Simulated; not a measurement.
# Au2Li, r2SCAN: a self-consistent calculation at fixed positions

Program: an electronic-structure code (development build), plane waves with its own PAW datasets. The cell is a known structure type with other elements put in, at an estimated volume. It was generated, and needn't be a real material.

## Input

Lengths are in Å, energies in eV and positions fractional. Keys for the starting density, mixing and convergence are left out.

```yaml
crystal:
  lattice:
    - [0.0, 2.735251, 2.735251]
    - [2.735251, 0.0, 2.735251]
    - [2.735251, 2.735251, 0.0]
  atoms:
    - { symbol: Au, position: [0.25, 0.25, 0.25] }
    - { symbol: Au, position: [0.75, 0.75, 0.75] }
    - { symbol: Li, position: [0.0, 0.0, 0.0] }
kpoints:
  mp_grid: { grid: [6, 6, 6], shift: [0.0, 0.0, 0.0] }
magnetization:
  spin_polarized: false
scf:
  occupations: { method: fermi_dirac }
  lower_state_search: "off"
hamiltonian:
  pseudopotentials: { kind: paw }
  xc: r2scan
basis:
  ecutwfc: 500
```

## Result

- Free energy: -26532.2186 eV per cell, -8844.0729 eV per atom (its zero depends on the PAW datasets)
- Energy extrapolated to zero smearing: -26532.2152 eV per cell
- Valence electrons: 41
- k-points at the start of the run: 16
- Spin: not polarised

Electrons near each atom are the smooth valence density's integral over a sphere (radii in Å: Au 1.40, Li 1.40). The spheres may overlap, only waves up to 11 Å⁻¹ are summed, and the values aren't ionic charges.

| Atom | Electrons |
|---|---|
| Au 1 | 18.12 |
| Au 2 | 18.12 |
| Li 3 | 4.40 |

Long-wave Fourier components of the smooth valence density, as its integral over the cell times exp(-iG·r), in electrons:

| h k l | d, Å | Re | Im |
|---|---|---|---|
| 0 0 1 | 3.158 | 1.95 | 0.00 |
| 0 1 0 | 3.158 | 1.95 | 0.00 |
| 1 0 0 | 3.158 | 1.95 | 0.00 |
| 1 1 1 | 3.158 | 1.95 | 0.00 |
| 0 1 1 | 2.735 | -19.6 | 0.00 |
| 1 0 1 | 2.735 | -19.6 | 0.00 |
| 1 1 0 | 2.735 | -19.6 | 0.00 |
| 0 1 -1 | 1.934 | 14.8 | 0.00 |
| 1 0 -1 | 1.934 | 14.8 | 0.00 |
| 1 1 2 | 1.934 | 14.8 | 0.00 |
| 1 2 1 | 1.934 | 14.8 | 0.00 |
| 1 -1 0 | 1.934 | 14.8 | 0.00 |
| 2 1 1 | 1.934 | 14.8 | 0.00 |
| 0 1 2 | 1.649 | 1.27 | 0.00 |

This state isn't known to be the ground state.
